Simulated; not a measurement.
# C5Cl8, PBEsol: a self-consistent calculation at fixed positions

Program: an electronic-structure code (development build), plane waves with its own PAW datasets. The cell is a crystal's, with a point defect. It was generated, and needn't be a real material.

## Input

Lengths are in Å, energies in eV and positions fractional. Keys for the starting density, mixing and convergence are left out.

```yaml
crystal:
  lattice:
    - [-4.028628, 4.004601, 3.977106]
    - [3.920836, -4.011528, 3.876241]
    - [4.076428, 4.059327, -3.984033]
  atoms:
    - { symbol: C, position: [0.248305, 0.626859, 0.367772] }
    - { symbol: C, position: [0.394413, 0.267561, 0.623728] }
    - { symbol: C, position: [0.761675, 0.867974, 0.115223] }
    - { symbol: C, position: [0.118057, 0.751392, 0.894757] }
    - { symbol: C, position: [0.631435, 0.382085, 0.256327] }
    - { symbol: Cl, position: [0.166299, 0.181355, 0.169729] }
    - { symbol: Cl, position: [0.861466, 0.510232, 0.014735] }
    - { symbol: Cl, position: [0.50679, 0.0417, 0.358389] }
    - { symbol: Cl, position: [0.99957, 0.82382, 0.500272] }
    - { symbol: Cl, position: [0.335988, 0.501931, 0.015089] }
    - { symbol: Cl, position: [0.665986, 0.6496, 0.667072] }
    - { symbol: Cl, position: [0.005264, 0.322479, 0.51355] }
    - { symbol: Cl, position: [0.497899, 0.991978, 0.840759] }
kpoints:
  mp_grid: { grid: [3, 3, 3], shift: [0.5, 0.0, 0.0] }
magnetization:
  spin_polarized: false
scf:
  occupations: { method: fermi_dirac }
  lower_state_search: "off"
hamiltonian:
  pseudopotentials: { kind: paw }
  xc: pbesol
basis:
  ecutwfc: 420
```

## Result

- Free energy: -9689.2660 eV per cell, -745.3282 eV per atom (its zero depends on the PAW datasets)
- Energy extrapolated to zero smearing: -9689.1058 eV per cell
- Valence electrons: 76
- k-points at the start of the run: 14
- Spin: not polarised

Electrons near each atom are the smooth valence density's integral over a sphere (radii in Å: C 1.06, Cl 1.28). The spheres may overlap, only waves up to 11 Å⁻¹ are summed, and the values aren't ionic charges.

| Atom | Electrons |
|---|---|
| C 1 | 2.77 |
| C 2 | 2.79 |
| C 3 | 2.76 |
| C 4 | 2.77 |
| C 5 | 2.79 |
| Cl 6 | 5.96 |
| Cl 7 | 5.96 |
| Cl 8 | 5.96 |
| Cl 9 | 5.97 |
| Cl 10 | 5.95 |
| Cl 11 | 5.95 |
| Cl 12 | 5.95 |
| Cl 13 | 5.95 |

Long-wave Fourier components of the smooth valence density, as its integral over the cell times exp(-iG·r), in electrons:

| h k l | d, Å | Re | Im |
|---|---|---|---|
| 0 0 1 | 5.711 | -0.29 | -3.74 |
| 1 0 -1 | 5.679 | 0.05 | 2.04 |
| 1 -1 0 | 5.644 | 0.06 | -4.28 |
| 0 1 -1 | 5.629 | 2.62 | 3.09 |
| 1 0 0 | 5.621 | -1.30 | -2.36 |
| 0 1 0 | 5.527 | -3.81 | 1.13 |
| 1 -1 1 | 4.032 | 1.66 | 0.91 |
| 1 -1 -1 | 3.997 | -2.02 | 1.66 |
| 1 1 -1 | 3.926 | -2.77 | 2.35 |
| 1 0 -2 | 3.303 | 8.20 | 2.99 |
| 0 1 -2 | 3.302 | -3.46 | -3.77 |
| 2 -1 -1 | 3.275 | 4.05 | -2.85 |
| 2 -1 0 | 3.273 | 8.73 | -0.98 |
| 1 0 1 | 3.268 | -4.58 | -2.91 |

This state isn't known to be the ground state.
